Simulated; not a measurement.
# Rh2Y, PBE: a self-consistent calculation at fixed positions

Program: an electronic-structure code (development build), plane waves with its own PAW datasets. The cell is a known structure type with other elements put in, then strained and with its atoms displaced. It was generated, and needn't be a real material.

## Input

Lengths are in Å, energies in eV and positions fractional. Keys for the starting density, mixing and convergence are left out.

```yaml
crystal:
  lattice:
    - [0.000925, 4.046026, 0.036869]
    - [4.035951, 0.000925, 0.014637]
    - [2.000614, 1.97858, -4.987135]
  atoms:
    - { symbol: Rh, position: [0.82579, 0.115991, 0.556294] }
    - { symbol: Rh, position: [0.23754, 0.770617, 0.470329] }
    - { symbol: "Y", position: [0.969331, 0.990412, 0.045463] }
kpoints:
  mp_grid: { grid: [5, 5, 4], shift: [0.0, 0.0, 0.5] }
magnetization:
  spin_polarized: false
scf:
  occupations: { method: fermi_dirac }
  lower_state_search: "off"
hamiltonian:
  pseudopotentials: { kind: paw }
  xc: pbe
basis:
  ecutwfc: 420
```

## Result

- Free energy: -16653.3059 eV per cell, -5551.1020 eV per atom (its zero depends on the PAW datasets)
- Energy extrapolated to zero smearing: -16653.2492 eV per cell
- Valence electrons: 45
- k-points at the start of the run: 50
- Spin: not polarised

Electrons near each atom are the smooth valence density's integral over a sphere (radii in Å: Rh 1.40, Y 1.40). The spheres may overlap, only waves up to 11 Å⁻¹ are summed, and the values aren't ionic charges.

| Atom | Electrons |
|---|---|
| Rh 1 | 16.22 |
| Rh 2 | 16.24 |
| Y 3 | 8.74 |

Long-wave Fourier components of the smooth valence density, as its integral over the cell times exp(-iG·r), in electrons:

| h k l | d, Å | Re | Im |
|---|---|---|---|
| 0 0 1 | 5.012 | -19.8 | 0.02 |
| 1 0 0 | 3.775 | 13.1 | -0.13 |
| 0 1 0 | 3.753 | 17.5 | 4.49 |
| 0 1 1 | 3.735 | 1.16 | -2.89 |
| 1 0 1 | 3.728 | -6.20 | 3.04 |
| 1 1 1 | 2.858 | -15.3 | -1.65 |
| 1 -1 0 | 2.857 | -7.65 | 8.50 |
| 1 0 -1 | 2.599 | 3.63 | 2.00 |
| 0 1 -1 | 2.583 | -7.39 | -3.87 |
| 0 1 2 | 2.565 | 2.80 | -2.26 |
| 1 0 2 | 2.554 | 16.3 | -6.29 |
| 0 0 2 | 2.506 | 18.3 | -4.69 |
| 1 1 0 | 2.502 | 21.4 | 3.75 |
| 1 -1 -1 | 2.490 | 17.9 | -5.49 |

This state isn't known to be the ground state.
